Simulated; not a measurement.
# NbRh, a composed functional: a self-consistent calculation at fixed positions

Program: an electronic-structure code (development build), plane waves with its own PAW datasets. The cell is a known structure type with other elements put in, at an estimated volume. It was generated, and needn't be a real material.

## Input

Lengths are in Å, energies in eV and positions fractional. Keys for the starting density, mixing and convergence are left out.

```yaml
crystal:
  lattice:
    - [0.0, 2.33069666, 2.33069666]
    - [2.33069666, 0.0, 2.33069666]
    - [2.33069666, 2.33069666, 0.0]
  atoms:
    - { symbol: Nb, position: [0.5, 0.5, 0.5] }
    - { symbol: Rh, position: [0.0, 0.0, 0.0] }
kpoints:
  mp_grid: { grid: [7, 7, 7], shift: [0.0, 0.0, 0.0] }
magnetization:
  spin_polarized: false
scf:
  occupations: { method: fermi_dirac }
  lower_state_search: "off"
hamiltonian:
  pseudopotentials: { kind: paw }
  xc: { exchange: { slater: 0.7, rpbe: 0.3 }, correlation: pbesol }
basis:
  ecutwfc: 420
```

## Result

- Free energy: -10742.4308 eV per cell, -5371.2154 eV per atom (its zero depends on the PAW datasets)
- Energy extrapolated to zero smearing: -10742.4084 eV per cell
- Valence electrons: 30
- k-points at the start of the run: 20
- Spin: not polarised

Electrons near each atom are the smooth valence density's integral over a sphere (radii in Å: Nb 1.40, Rh 1.40). The spheres may overlap, only waves up to 11 Å⁻¹ are summed, and the values aren't ionic charges.

| Atom | Electrons |
|---|---|
| Nb 1 | 12.63 |
| Rh 2 | 17.62 |

Long-wave Fourier components of the smooth valence density, as its integral over the cell times exp(-iG·r), in electrons:

| h k l | d, Å | Re | Im |
|---|---|---|---|
| 0 0 1 | 2.691 | 3.70 | 0.00 |
| 0 1 0 | 2.691 | 3.70 | 0.00 |
| 1 0 0 | 2.691 | 3.70 | 0.00 |
| 1 1 1 | 2.691 | 3.70 | 0.00 |
| 0 1 1 | 2.331 | 13.1 | 0.00 |
| 1 0 1 | 2.331 | 13.1 | 0.00 |
| 1 1 0 | 2.331 | 13.1 | 0.00 |
| 0 1 -1 | 1.648 | 7.03 | 0.00 |
| 1 0 -1 | 1.648 | 7.03 | 0.00 |
| 1 1 2 | 1.648 | 7.03 | 0.00 |
| 1 -1 0 | 1.648 | 7.03 | 0.00 |
| 1 2 1 | 1.648 | 7.03 | 0.00 |
| 2 1 1 | 1.648 | 7.03 | 0.00 |
| 0 1 2 | 1.405 | 1.73 | 0.00 |

This state isn't known to be the ground state.
